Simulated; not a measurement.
# Rh2Pb4, HSE06: a self-consistent calculation at fixed positions

Program: an electronic-structure code (development build), plane waves with its own PAW datasets. The cell matches entry 1523056 of the Crystallography Open Database, at 0.989 times its volume per atom.

## Input

Lengths are in Å, energies in eV and positions fractional. Keys for the starting density, mixing and convergence are left out.

```yaml
crystal:
  lattice:
    - [-3.31348947, 3.31348947, 2.91593052]
    - [3.31348947, -3.31348947, 2.91593052]
    - [3.31348947, 3.31348947, -2.91593052]
  atoms:
    - { symbol: Rh, position: [0.25, 0.25, 0.0], spin: 1.0 }
    - { symbol: Rh, position: [0.75, 0.75, 0.0], spin: 1.0 }
    - { symbol: Pb, position: [0.658, 0.158, 0.816] }
    - { symbol: Pb, position: [0.158, 0.342, 0.5] }
    - { symbol: Pb, position: [0.342, 0.842, 0.184] }
    - { symbol: Pb, position: [0.842, 0.658, 0.5] }
kpoints:
  mp_grid: { grid: [3, 3, 2], shift: [0, 0, 0] }
magnetization:
  spin_polarized: true
scf:
  occupations: { method: fermi_dirac }
hamiltonian:
  pseudopotentials: { kind: paw }
  xc: hse06
basis:
  ecutwfc: 420
```

## Result

The hybrid ran on the mesh above. Its free energy and density were then corrected to a 4×4×4 mesh, by adding the change that a PBE run showed between the two meshes.

- Free energy: -60450.7042 eV per cell, -10075.1174 eV per atom (its zero depends on the PAW datasets)
- Valence electrons: 90
- Spin: collinear, with every site's spin moment under 0.01 μB

Electrons near each atom are the smooth valence density's integral over a sphere (radii in Å: Rh 1.40, Pb 1.40). The spheres may overlap, only waves up to 11 Å⁻¹ are summed, and the values aren't ionic charges.

| Atom | Electrons |
|---|---|
| Rh 1 | 16.30 |
| Rh 2 | 16.30 |
| Pb 3 | 12.07 |
| Pb 4 | 12.07 |
| Pb 5 | 12.07 |
| Pb 6 | 12.07 |

Long-wave Fourier components of the smooth valence density, as its integral over the cell times exp(-iG·r), in electrons:

| h k l | d, Å | Re | Im |
|---|---|---|---|
| 0 0 1 | 4.686 | 15.5 | 0.00 |
| 1 -1 0 | 4.686 | 15.5 | 0.00 |
| 1 -1 1 | 3.313 | 10.0 | 0.00 |
| 1 -1 -1 | 3.313 | 10.0 | 0.00 |
| 1 1 -1 | 2.916 | 8.00 | 0.00 |
| 0 1 1 | 2.642 | 19.8 | 0.00 |
| 0 1 -2 | 2.642 | -19.8 | 0.00 |
| 1 0 1 | 2.642 | -19.8 | 0.00 |
| 1 0 -2 | 2.642 | 19.8 | 0.00 |
| 1 -2 0 | 2.642 | -19.8 | 0.00 |
| 1 -2 1 | 2.642 | 19.8 | 0.00 |
| 2 -1 0 | 2.642 | 19.8 | 0.00 |
| 2 -1 -1 | 2.642 | -19.8 | 0.00 |
| 0 2 -1 | 2.476 | -25.0 | 0.00 |

This state isn't known to be the ground state.
